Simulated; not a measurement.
# F6SnFe, r2SCAN +U: a self-consistent calculation at fixed positions

Program: an electronic-structure code (development build), plane waves with its own PAW datasets. The cell is a known structure type with other elements put in, at an estimated volume. It was generated, and needn't be a real material.

## Input

Lengths are in Å, energies in eV and positions fractional. Keys for the starting density, mixing and convergence are left out.

```yaml
crystal:
  lattice:
    - [2.960677, 1.482765, 4.202893]
    - [-2.229144, 4.504402, 0.0]
    - [-2.456955, 1.482765, 4.202893]
  atoms:
    - { symbol: F, position: [0.748, 0.247, 0.123] }
    - { symbol: F, position: [0.252, 0.753, 0.877] }
    - { symbol: F, position: [0.737, 0.61, 0.529] }
    - { symbol: F, position: [0.263, 0.39, 0.471] }
    - { symbol: Sn, position: [0.5, 0.5, 0.0] }
    - { symbol: Fe, position: [0.0, 0.0, 0.0], spin: 4.0 }
    - { symbol: F, position: [0.25, 0.133, 0.114] }
    - { symbol: F, position: [0.75, 0.867, 0.886] }
kpoints:
  mp_grid: { grid: [4, 4, 5], shift: [0.5, 0.5, 0.0] }
magnetization:
  spin_polarized: true
  magnetic_field: -2.2
scf:
  occupations: { method: fermi_dirac, width: 0.026 }
hamiltonian:
  pseudopotentials: { kind: paw }
  xc: r2scan
  hubbard:
    projectors: all-electron-ortho-atomic
    sites: [{ species: Fe, l: d, u_eff: 5.38 }]
basis:
  ecutwfc: 500
```

## Result

- Free energy: -15385.3216 eV per cell, -1923.1652 eV per atom (its zero depends on the PAW datasets)
- Energy extrapolated to zero smearing: -15385.3216 eV per cell
- Valence electrons: 72
- k-points at the start of the run: 40
- Spin: collinear
- Total spin moment of the cell: about -4.0 μB

Electrons near each atom are the smooth valence density's integral over a sphere (radii in Å: F 0.96, Sn 1.40, Fe 1.40). The spheres may overlap, only waves up to 11 Å⁻¹ are summed, and the values aren't ionic charges. The spin moments are the program's own, from other spheres that don't overlap.

| Atom | Electrons | Spin moment, μB |
|---|---|---|
| F 1 | 6.83 | -0.03 |
| F 2 | 6.83 | -0.03 |
| F 3 | 6.81 | -0.02 |
| F 4 | 6.81 | -0.02 |
| Sn 5 | 13.23 | -0.01 |
| Fe 6 | 15.87 | -3.40 |
| F 7 | 6.83 | -0.03 |
| F 8 | 6.83 | -0.03 |

Eigenvalues of the Hubbard occupation matrices (spin up; spin down):

- Fe 6 3d: 0.02 0.03 0.05 0.09 1.00; 0.99 0.99 1.00 1.00 1.00

Long-wave Fourier components of the smooth valence density, as its integral over the cell times exp(-iG·r), in electrons:

| h k l | d, Å | Re | Im |
|---|---|---|---|
| 1 0 0 | 4.558 | 1.80 | 0.00 |
| 0 1 0 | 4.248 | 2.00 | 0.00 |
| 1 0 1 | 4.203 | 2.23 | 0.00 |
| 0 1 1 | 4.146 | 2.76 | 0.00 |
| 0 0 1 | 3.814 | 27.7 | 0.00 |
| 1 1 1 | 3.657 | 26.8 | 0.00 |
| 1 -1 0 | 3.655 | 26.7 | 0.00 |
| 1 1 0 | 2.750 | 14.9 | 0.00 |
| 1 -1 -1 | 2.693 | 12.4 | 0.00 |
| 2 0 1 | 2.665 | 12.9 | 0.00 |
| 1 -1 1 | 2.588 | 5.93 | 0.00 |
| 1 1 2 | 2.542 | 1.94 | 0.00 |
| 0 2 1 | 2.512 | 2.46 | 0.00 |
| 1 0 -1 | 2.376 | 5.26 | 0.00 |

This state isn't known to be the ground state.
